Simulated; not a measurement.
# F2Si2Ag2, r2SCAN: a self-consistent calculation at fixed positions

Program: an electronic-structure code (development build), plane waves with its own PAW datasets. The cell is a known structure type with other elements put in, then strained and with its atoms displaced. It was generated, and needn't be a real material.

## Input

Lengths are in Å, energies in eV and positions fractional. Keys for the starting density, mixing and convergence are left out.

```yaml
crystal:
  lattice:
    - [1.916966, 3.299396, -0.01201]
    - [-1.943468, 3.314696, -0.003432]
    - [-0.018932, -0.019678, 8.485573]
  atoms:
    - { symbol: F, position: [0.001312, 0.974411, 0.001182] }
    - { symbol: F, position: [0.99742, 0.0, 0.501836] }
    - { symbol: Si, position: [0.336293, 0.357574, 0.246202] }
    - { symbol: Si, position: [0.647691, 0.664635, 0.752003] }
    - { symbol: Ag, position: [0.304094, 0.345973, 0.744866] }
    - { symbol: Ag, position: [0.689958, 0.653868, 0.246325] }
kpoints:
  mp_grid: { grid: [5, 5, 2], shift: [0.5, 0.0, 0.5] }
magnetization:
  spin_polarized: false
scf:
  occupations: { method: fermi_dirac }
  lower_state_search: "off"
hamiltonian:
  pseudopotentials: { kind: paw }
  xc: r2scan
basis:
  ecutwfc: 500
```

## Result

- Free energy: -18097.7765 eV per cell, -3016.2961 eV per atom (its zero depends on the PAW datasets)
- Energy extrapolated to zero smearing: -18097.7401 eV per cell
- Valence electrons: 60
- k-points at the start of the run: 25
- Spin: not polarised

Electrons near each atom are the smooth valence density's integral over a sphere (radii in Å: F 0.96, Si 1.40, Ag 1.40). The spheres may overlap, only waves up to 11 Å⁻¹ are summed, and the values aren't ionic charges.

| Atom | Electrons |
|---|---|
| F 1 | 6.60 |
| F 2 | 6.60 |
| Si 3 | 3.63 |
| Si 4 | 3.58 |
| Ag 5 | 18.49 |
| Ag 6 | 18.50 |

Long-wave Fourier components of the smooth valence density, as its integral over the cell times exp(-iG·r), in electrons:

| h k l | d, Å | Re | Im |
|---|---|---|---|
| 0 0 1 | 8.485 | -0.05 | 0.02 |
| 0 0 2 | 4.243 | -21.7 | -1.95 |
| 0 1 0 | 3.346 | -5.14 | 1.01 |
| 1 0 0 | 3.322 | 0.90 | -0.19 |
| 1 1 0 | 3.307 | -4.60 | 0.69 |
| 0 1 1 | 3.114 | 19.5 | 1.64 |
| 0 1 -1 | 3.111 | -19.6 | 1.29 |
| 1 0 -1 | 3.100 | -22.4 | 0.13 |
| 1 0 1 | 3.087 | 22.3 | 0.88 |
| 1 1 -1 | 3.086 | 19.2 | 0.63 |
| 1 1 1 | 3.076 | -19.1 | -0.23 |
| 0 0 3 | 2.829 | 0.21 | 0.09 |
| 0 1 2 | 2.629 | 23.6 | 1.30 |
| 0 1 -2 | 2.625 | 23.9 | 0.25 |

This state isn't known to be the ground state.
